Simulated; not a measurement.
# LaBi2O4Ge, revPBE: a self-consistent calculation at fixed positions

Program: an electronic-structure code (development build), plane waves with its own PAW datasets. The cell is a known structure type with other elements put in, then strained and with its atoms displaced. It was generated, and needn't be a real material.

## Input

Lengths are in Å, energies in eV and positions fractional. Keys for the starting density, mixing and convergence are left out.

```yaml
crystal:
  lattice:
    - [3.722062, -0.017918, 0.031349]
    - [-0.017918, 3.802951, -0.003405]
    - [0.075657, -0.008217, 9.113982]
  atoms:
    - { symbol: La, position: [0.959225, 0.035754, 0.998218] }
    - { symbol: Bi, position: [0.443827, 0.47175, 0.735031] }
    - { symbol: Bi, position: [0.510944, 0.532561, 0.267652] }
    - { symbol: O, position: [0.497793, 0.98644, 0.848643] }
    - { symbol: O, position: [0.02232, 0.48783, 0.83524] }
    - { symbol: O, position: [0.519616, 0.980009, 0.148677] }
    - { symbol: O, position: [0.995778, 0.486641, 0.161342] }
    - { symbol: Ge, position: [0.007732, 0.008278, 0.497735] }
kpoints:
  mp_grid: { grid: [5, 5, 2], shift: [0.0, 0.5, 0.0] }
magnetization:
  spin_polarized: false
scf:
  occupations: { method: fermi_dirac }
  lower_state_search: "off"
hamiltonian:
  pseudopotentials: { kind: paw }
  xc: revpbe
basis:
  ecutwfc: 420
```

## Result

- Free energy: -37643.7856 eV per cell, -4705.4732 eV per atom (its zero depends on the PAW datasets)
- Energy extrapolated to zero smearing: -37643.7170 eV per cell
- Valence electrons: 79
- k-points at the start of the run: 26
- Spin: not polarised

Electrons near each atom are the smooth valence density's integral over a sphere (radii in Å: La 1.40, Bi 1.40, O 0.95, Ge 1.40). The spheres may overlap, only waves up to 11 Å⁻¹ are summed, and the values aren't ionic charges.

| Atom | Electrons |
|---|---|
| La 1 | 8.68 |
| Bi 2 | 13.34 |
| Bi 3 | 13.03 |
| O 4 | 5.82 |
| O 5 | 5.95 |
| O 6 | 5.85 |
| O 7 | 5.82 |
| Ge 8 | 12.56 |

Long-wave Fourier components of the smooth valence density, as its integral over the cell times exp(-iG·r), in electrons:

| h k l | d, Å | Re | Im |
|---|---|---|---|
| 0 0 1 | 9.113 | 6.47 | 0.07 |
| 0 0 2 | 4.556 | -11.1 | 0.67 |
| 0 1 0 | 3.803 | -2.49 | -1.34 |
| 1 0 0 | 3.721 | -2.19 | -1.72 |
| 0 1 -1 | 3.512 | -6.17 | -0.30 |
| 0 1 1 | 3.507 | 0.93 | -0.61 |
| 1 0 1 | 3.466 | 0.77 | 2.39 |
| 1 0 -1 | 3.425 | -8.96 | 1.69 |
| 0 0 3 | 3.038 | -18.3 | -0.91 |
| 0 1 -2 | 2.922 | 29.8 | -1.66 |
| 0 1 2 | 2.917 | 28.8 | -1.30 |
| 1 0 2 | 2.906 | 26.9 | 2.56 |
| 1 0 -2 | 2.859 | 25.3 | 2.64 |
| 1 -1 0 | 2.672 | 8.98 | 6.15 |

This state isn't known to be the ground state.
